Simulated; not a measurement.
# Al2Mo2O8, r2SCAN: a self-consistent calculation at fixed positions

Program: an electronic-structure code (development build), plane waves with its own PAW datasets. The cell is a known structure type with other elements put in, at an estimated volume. It was generated, and needn't be a real material.

## Input

Lengths are in Å, energies in eV and positions fractional. Keys for the starting density, mixing and convergence are left out.

```yaml
crystal:
  lattice:
    - [4.542801, 2.857722, 0.0]
    - [4.542801, -2.857722, 0.0]
    - [0.181782, 0.0, -4.545676]
  atoms:
    - { symbol: Al, position: [0.259, 0.259, 0.5142] }
    - { symbol: Al, position: [0.741, 0.741, 0.4858] }
    - { symbol: Mo, position: [0.7716, 0.2284, 0.0] }
    - { symbol: Mo, position: [0.2284, 0.7716, 0.0] }
    - { symbol: O, position: [0.3953, 0.9055, 0.6988] }
    - { symbol: O, position: [0.0945, 0.6047, 0.3012] }
    - { symbol: O, position: [0.6047, 0.0945, 0.3012] }
    - { symbol: O, position: [0.9055, 0.3953, 0.6988] }
    - { symbol: O, position: [0.1141, 0.1141, 0.2209] }
    - { symbol: O, position: [0.8859, 0.8859, 0.7791] }
    - { symbol: O, position: [0.4023, 0.4023, 0.8025] }
    - { symbol: O, position: [0.5977, 0.5977, 0.1975] }
kpoints:
  mp_grid: { grid: [4, 4, 4], shift: [0.5, 0.5, 0.0] }
magnetization:
  spin_polarized: false
scf:
  occupations: { method: fermi_dirac }
  lower_state_search: "off"
hamiltonian:
  pseudopotentials: { kind: paw }
  xc: r2scan
basis:
  ecutwfc: 500
```

## Result

- Free energy: -15575.1836 eV per cell, -1297.9320 eV per atom (its zero depends on the PAW datasets)
- Energy extrapolated to zero smearing: -15575.1825 eV per cell
- Valence electrons: 82
- k-points at the start of the run: 22
- Spin: not polarised

Electrons near each atom are the smooth valence density's integral over a sphere (radii in Å: Al 1.40, Mo 1.40, O 0.95). The spheres may overlap, only waves up to 11 Å⁻¹ are summed, and the values aren't ionic charges.

| Atom | Electrons |
|---|---|
| Al 1 | 3.77 |
| Al 2 | 3.77 |
| Mo 3 | 13.53 |
| Mo 4 | 13.53 |
| O 5 | 5.88 |
| O 6 | 5.88 |
| O 7 | 5.88 |
| O 8 | 5.88 |
| O 9 | 5.83 |
| O 10 | 5.83 |
| O 11 | 5.84 |
| O 12 | 5.84 |

Long-wave Fourier components of the smooth valence density, as its integral over the cell times exp(-iG·r), in electrons:

| h k l | d, Å | Re | Im |
|---|---|---|---|
| 0 1 0 | 4.837 | 2.41 | 0.00 |
| 1 0 0 | 4.837 | 2.41 | 0.00 |
| 0 0 1 | 4.546 | 16.5 | 0.00 |
| 1 1 0 | 4.539 | 16.2 | 0.00 |
| 0 1 1 | 3.348 | 0.69 | 0.00 |
| 1 0 1 | 3.348 | 0.69 | 0.00 |
| 1 1 1 | 3.278 | 19.9 | 0.00 |
| 0 1 -1 | 3.278 | 1.34 | 0.00 |
| 1 0 -1 | 3.278 | 1.34 | 0.00 |
| 1 1 -1 | 3.150 | 20.3 | 0.00 |
| 1 -1 0 | 2.858 | -13.0 | 0.00 |
| 1 2 0 | 2.674 | -0.87 | 0.00 |
| 2 1 0 | 2.674 | -0.87 | 0.00 |
| 1 -1 1 | 2.419 | -2.65 | 0.00 |

This state isn't known to be the ground state.
